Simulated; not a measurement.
# Sb2O6Ba6B2, r2SCAN: a self-consistent calculation at fixed positions

Program: an electronic-structure code (development build), plane waves with its own PAW datasets. The cell is a known structure type with other elements put in, at an estimated volume. It was generated, and needn't be a real material.

## Input

Lengths are in Å, energies in eV and positions fractional. Keys for the starting density, mixing and convergence are left out.

```yaml
crystal:
  lattice:
    - [5.570737, 0.0, 0.0]
    - [-2.785369, 4.824402, 0.0]
    - [0.0, 0.0, 13.711189]
  atoms:
    - { symbol: Sb, position: [0.0, 0.0, 0.0] }
    - { symbol: Sb, position: [0.0, 0.0, 0.5] }
    - { symbol: O, position: [0.5225, 0.045, 0.25] }
    - { symbol: O, position: [0.4775, 0.5225, 0.75] }
    - { symbol: O, position: [0.955, 0.4775, 0.25] }
    - { symbol: O, position: [0.4775, 0.955, 0.75] }
    - { symbol: O, position: [0.5225, 0.4775, 0.25] }
    - { symbol: O, position: [0.045, 0.5225, 0.75] }
    - { symbol: Ba, position: [0.33333, 0.66667, 0.09945] }
    - { symbol: Ba, position: [0.66666, 0.33333, 0.59945] }
    - { symbol: Ba, position: [0.33333, 0.66667, 0.40055] }
    - { symbol: Ba, position: [0.66667, 0.33334, 0.90055] }
    - { symbol: B, position: [0.33333, 0.66667, 0.75] }
    - { symbol: B, position: [0.66666, 0.33333, 0.25] }
    - { symbol: Ba, position: [0.0, 0.0, 0.25] }
    - { symbol: Ba, position: [0.0, 0.0, 0.75] }
kpoints:
  mp_grid: { grid: [4, 4, 2], shift: [0.0, 0.0, 0.5] }
magnetization:
  spin_polarized: false
scf:
  occupations: { method: cold, width: 0.2175 }
  lower_state_search: "off"
hamiltonian:
  pseudopotentials: { kind: paw }
  xc: r2scan
total_charge: 2
basis:
  ecutwfc: 500
```

## Result

- Free energy: -52549.5244 eV per cell, -3284.3453 eV per atom (its zero depends on the PAW datasets)
- Energy extrapolated to zero smearing: -52549.5425 eV per cell
- Valence electrons: 130
- k-points at the start of the run: 4
- Spin: not polarised

Electrons near each atom are the smooth valence density's integral over a sphere (radii in Å: Sb 1.40, O 0.95, Ba 1.40, B 1.15). The spheres may overlap, only waves up to 11 Å⁻¹ are summed, and the values aren't ionic charges.

| Atom | Electrons |
|---|---|
| Sb 1 | 13.16 |
| Sb 2 | 13.16 |
| O 3 | 5.85 |
| O 4 | 5.85 |
| O 5 | 5.85 |
| O 6 | 5.85 |
| O 7 | 5.85 |
| O 8 | 5.85 |
| Ba 9 | 7.32 |
| Ba 10 | 7.32 |
| Ba 11 | 7.32 |
| Ba 12 | 7.32 |
| B 13 | 5.15 |
| B 14 | 5.15 |
| Ba 15 | 7.36 |
| Ba 16 | 7.36 |

Long-wave Fourier components of the smooth valence density, as its integral over the cell times exp(-iG·r), in electrons:

| h k l | d, Å | Re | Im |
|---|---|---|---|
| 0 0 2 | 6.856 | -18.9 | 0.00 |
| 1 0 0 | 4.824 | 10.9 | 0.00 |
| 0 1 0 | 4.824 | 10.9 | 0.00 |
| 1 -1 0 | 4.824 | 10.9 | 0.00 |
| 1 0 1 | 4.551 | -2.64 | 0.00 |
| 1 0 -1 | 4.551 | 2.64 | 0.00 |
| 1 -1 1 | 4.551 | 2.64 | 0.00 |
| 1 -1 -1 | 4.551 | -2.64 | 0.00 |
| 0 1 1 | 4.551 | 2.64 | 0.00 |
| 0 1 -1 | 4.551 | -2.64 | 0.00 |
| 0 1 2 | 3.945 | 20.7 | 0.00 |
| 0 1 -2 | 3.945 | 20.7 | 0.00 |
| 1 0 2 | 3.945 | 20.7 | 0.00 |
| 1 0 -2 | 3.945 | 20.7 | 0.00 |

This state isn't known to be the ground state.
